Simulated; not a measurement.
# Ag9PdSr2, a composed functional: a self-consistent calculation at fixed positions

Program: an electronic-structure code (development build), plane waves with its own PAW datasets. The cell is a crystal's, with a point defect. It was generated, and needn't be a real material.

## Input

Lengths are in Å, energies in eV and positions fractional. Keys for the starting density, mixing and convergence are left out.

```yaml
crystal:
  lattice:
    - [2.75524, 4.941445, 0.124703]
    - [-2.87139, 5.125704, 4.697481]
    - [2.941229, -4.931626, 4.533881]
  atoms:
    - { symbol: Ag, position: [0.368588, 0.639026, 0.319949] }
    - { symbol: Pd, position: [0.34869, 0.174185, 0.846975] }
    - { symbol: Ag, position: [0.763626, 0.820025, 0.199493] }
    - { symbol: Ag, position: [0.661124, 0.333764, 0.673884] }
    - { symbol: Ag, position: [0.437687, 0.516098, 0.956134] }
    - { symbol: Ag, position: [0.4853, 0.051593, 0.533273] }
    - { symbol: Ag, position: [0.469526, 0.275479, 0.24176] }
    - { symbol: Ag, position: [0.554247, 0.774928, 0.788405] }
    - { symbol: Ag, position: [0.016106, 0.528618, 0.98394] }
    - { symbol: Ag, position: [0.999821, 0.993672, 0.481051] }
    - { symbol: Sr, position: [0.057444, 0.964413, 0.034231] }
    - { symbol: Sr, position: [0.038249, 0.495535, 0.520805] }
kpoints:
  mp_grid: { grid: [4, 3, 3], shift: [0.0, 0.0, 0.5] }
magnetization:
  spin_polarized: false
scf:
  occupations: { method: fermi_dirac, width: 0.0256 }
  lower_state_search: "off"
hamiltonian:
  pseudopotentials: { kind: paw }
  xc: { exchange: r2scan, correlation: pbesol }
basis:
  ecutwfc: 500
```

## Result

- Free energy: -82630.3605 eV per cell, -6885.8634 eV per atom (its zero depends on the PAW datasets)
- Energy extrapolated to zero smearing: -82630.3548 eV per cell
- Valence electrons: 209
- k-points at the start of the run: 19
- Spin: not polarised

Electrons near each atom are the smooth valence density's integral over a sphere (radii in Å: Ag 1.40, Pd 1.40, Sr 1.40). The spheres may overlap, only waves up to 11 Å⁻¹ are summed, and the values aren't ionic charges.

| Atom | Electrons |
|---|---|
| Ag 1 | 18.19 |
| Pd 2 | 17.35 |
| Ag 3 | 18.24 |
| Ag 4 | 18.15 |
| Ag 5 | 18.27 |
| Ag 6 | 18.18 |
| Ag 7 | 18.17 |
| Ag 8 | 18.14 |
| Ag 9 | 18.34 |
| Ag 10 | 18.16 |
| Sr 11 | 8.00 |
| Sr 12 | 8.01 |

Long-wave Fourier components of the smooth valence density, as its integral over the cell times exp(-iG·r), in electrons:

| h k l | d, Å | Re | Im |
|---|---|---|---|
| 0 1 0 | 6.796 | -5.75 | 1.01 |
| 0 0 1 | 6.749 | 4.13 | 3.58 |
| 0 1 -1 | 4.987 | -52.1 | 12.3 |
| 1 1 -1 | 4.980 | -48.9 | 14.9 |
| 1 1 0 | 4.916 | -4.55 | 26.0 |
| 1 0 0 | 4.856 | -43.5 | -5.58 |
| 1 0 -1 | 4.727 | 4.34 | 4.32 |
| 0 1 1 | 4.612 | -15.8 | 10.6 |
| 1 2 -1 | 3.553 | -9.09 | -11.4 |
| 1 1 -2 | 3.468 | -5.91 | -1.64 |
| 1 2 0 | 3.457 | 5.59 | -7.88 |
| 1 0 1 | 3.451 | -2.90 | -19.1 |
| 1 1 1 | 3.403 | 11.6 | -6.01 |
| 0 2 0 | 3.398 | 9.43 | -5.15 |

This state isn't known to be the ground state.
